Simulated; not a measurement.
# Zn4Ga4S8, PBE: a self-consistent calculation at fixed positions

Program: an electronic-structure code (development build), plane waves with its own PAW datasets. The cell is disordered. It was generated, and needn't be a real material.

## Input

Lengths are in Å, energies in eV and positions fractional. Keys for the starting density, mixing and convergence are left out.

```yaml
crystal:
  lattice:
    - [6.794048, -0.326265, -0.825079]
    - [-1.298549, 6.193287, 0.898551]
    - [0.661465, 1.393239, 8.070438]
  atoms:
    - { symbol: Zn, position: [0.040338, 0.819558, 0.233884] }
    - { symbol: Zn, position: [0.314549, 0.553409, 0.395501] }
    - { symbol: Zn, position: [0.54988, 0.241343, 0.391887] }
    - { symbol: Zn, position: [0.959131, 0.417457, 0.61379] }
    - { symbol: Ga, position: [0.664198, 0.648, 0.083093] }
    - { symbol: Ga, position: [0.026736, 0.116166, 0.434656] }
    - { symbol: Ga, position: [0.6431, 0.401446, 0.834462] }
    - { symbol: Ga, position: [0.267362, 0.342148, 0.120448] }
    - { symbol: S, position: [0.405665, 0.020189, 0.724563] }
    - { symbol: S, position: [0.407943, 0.00592, 0.051644] }
    - { symbol: S, position: [0.8607, 0.311271, 0.126503] }
    - { symbol: S, position: [0.683379, 0.846597, 0.634667] }
    - { symbol: S, position: [0.661561, 0.902483, 0.302429] }
    - { symbol: S, position: [0.917869, 0.062128, 0.911495] }
    - { symbol: S, position: [0.314453, 0.577406, 0.764829] }
    - { symbol: S, position: [0.07854, 0.711073, 0.936832] }
kpoints:
  mp_grid: { grid: [3, 3, 3], shift: [0.5, 0.5, 0.5] }
magnetization:
  spin_polarized: false
scf:
  occupations: { method: fermi_dirac }
  lower_state_search: "off"
hamiltonian:
  pseudopotentials: { kind: paw }
  xc: pbe
basis:
  ecutwfc: 420
```

## Result

- Free energy: -35618.6859 eV per cell, -2226.1679 eV per atom (its zero depends on the PAW datasets)
- Energy extrapolated to zero smearing: -35618.5410 eV per cell
- Valence electrons: 148
- k-points at the start of the run: 14
- Spin: not polarised

Electrons near each atom are the smooth valence density's integral over a sphere (radii in Å: Zn 1.40, Ga 1.40, S 1.32). The spheres may overlap, only waves up to 11 Å⁻¹ are summed, and the values aren't ionic charges.

| Atom | Electrons |
|---|---|
| Zn 1 | 10.92 |
| Zn 2 | 10.88 |
| Zn 3 | 10.88 |
| Zn 4 | 10.85 |
| Ga 5 | 11.70 |
| Ga 6 | 11.67 |
| Ga 7 | 11.66 |
| Ga 8 | 11.67 |
| S 9 | 4.98 |
| S 10 | 5.04 |
| S 11 | 5.10 |
| S 12 | 5.02 |
| S 13 | 5.09 |
| S 14 | 5.03 |
| S 15 | 5.05 |
| S 16 | 5.02 |

Long-wave Fourier components of the smooth valence density, as its integral over the cell times exp(-iG·r), in electrons:

| h k l | d, Å | Re | Im |
|---|---|---|---|
| 0 0 1 | 7.869 | 1.97 | -17.5 |
| 1 0 0 | 6.604 | 0.37 | 1.65 |
| 0 1 0 | 5.910 | -14.7 | -11.0 |
| 0 1 1 | 5.542 | -3.06 | 3.37 |
| 1 0 1 | 5.139 | -18.1 | 2.06 |
| 1 -1 0 | 5.122 | 10.7 | 0.72 |
| 1 0 -1 | 4.982 | 3.53 | 8.43 |
| 1 -1 -1 | 4.808 | 7.94 | 3.15 |
| 0 1 -1 | 4.189 | -9.45 | 18.0 |
| 0 0 2 | 3.935 | 0.73 | 2.69 |
| 1 1 0 | 3.922 | 8.26 | 4.79 |
| 1 -1 1 | 3.914 | 12.9 | -33.2 |
| 1 1 1 | 3.843 | 11.4 | -5.80 |
| 0 1 2 | 3.813 | 8.06 | -1.88 |

This state isn't known to be the ground state.
